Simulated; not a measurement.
# Ni3O8Cd2, LDA: a self-consistent calculation at fixed positions

Program: an electronic-structure code (development build), plane waves with its own PAW datasets. The cell is a known structure type with other elements put in, at an estimated volume. It was generated, and needn't be a real material.

## Input

Lengths are in Å, energies in eV and positions fractional. Keys for the starting density, mixing and convergence are left out.

```yaml
crystal:
  lattice:
    - [0.0, 5.796952, 0.0]
    - [5.392723, -2.898476, 0.0]
    - [1.644017, 0.0, -4.639977]
  atoms:
    - { symbol: Ni, position: [0.261, 0.0, 0.0] }
    - { symbol: Ni, position: [0.739, 0.0, 0.0] }
    - { symbol: O, position: [0.082, 0.164, 0.101] }
    - { symbol: O, position: [0.918, 0.836, 0.899] }
    - { symbol: Ni, position: [0.0, 0.0, 0.5] }
    - { symbol: O, position: [0.324, 0.182, 0.61] }
    - { symbol: O, position: [0.142, 0.818, 0.39] }
    - { symbol: O, position: [0.676, 0.818, 0.39] }
    - { symbol: O, position: [0.858, 0.182, 0.61] }
    - { symbol: Cd, position: [0.7202, 0.4404, 0.343] }
    - { symbol: Cd, position: [0.2798, 0.5596, 0.657] }
    - { symbol: O, position: [0.601, 0.202, 0.066] }
    - { symbol: O, position: [0.399, 0.798, 0.934] }
kpoints:
  mp_grid: { grid: [4, 4, 4], shift: [0.0, 0.5, 0.0] }
magnetization:
  spin_polarized: false
scf:
  occupations: { method: fermi_dirac }
  lower_state_search: "off"
hamiltonian:
  pseudopotentials: { kind: paw }
  xc: lda
basis:
  ecutwfc: 420
```

## Result

- Free energy: -37988.2313 eV per cell, -2922.1716 eV per atom (its zero depends on the PAW datasets)
- Energy extrapolated to zero smearing: -37988.2002 eV per cell
- Valence electrons: 142
- k-points at the start of the run: 22
- Spin: not polarised

Electrons near each atom are the smooth valence density's integral over a sphere (radii in Å: Ni 1.38, O 0.95, Cd 1.40). The spheres may overlap, only waves up to 11 Å⁻¹ are summed, and the values aren't ionic charges.

| Atom | Electrons |
|---|---|
| Ni 1 | 19.19 |
| Ni 2 | 19.19 |
| O 3 | 5.61 |
| O 4 | 5.61 |
| Ni 5 | 19.28 |
| O 6 | 5.61 |
| O 7 | 5.61 |
| O 8 | 5.61 |
| O 9 | 5.61 |
| Cd 10 | 18.71 |
| Cd 11 | 18.71 |
| O 12 | 5.58 |
| O 13 | 5.58 |

Long-wave Fourier components of the smooth valence density, as its integral over the cell times exp(-iG·r), in electrons:

| h k l | d, Å | Re | Im |
|---|---|---|---|
| 0 1 0 | 5.083 | 33.9 | 0.00 |
| 1 0 0 | 5.036 | 9.89 | 0.00 |
| 1 -1 0 | 5.036 | 9.89 | 0.00 |
| 0 0 1 | 4.640 | -0.89 | 0.00 |
| 0 1 1 | 4.195 | 25.1 | 0.00 |
| 1 0 1 | 3.734 | 9.81 | 0.00 |
| 1 -1 -1 | 3.734 | 9.81 | 0.00 |
| 1 0 -1 | 3.162 | -37.3 | 0.00 |
| 1 -1 1 | 3.162 | -37.3 | 0.00 |
| 0 1 -1 | 2.969 | 32.9 | 0.00 |
| 1 1 0 | 2.925 | 28.1 | 0.00 |
| 1 -2 0 | 2.925 | 28.1 | 0.00 |
| 2 -1 0 | 2.898 | 13.8 | 0.00 |
| 1 1 1 | 2.877 | -38.6 | 0.00 |

This state isn't known to be the ground state.
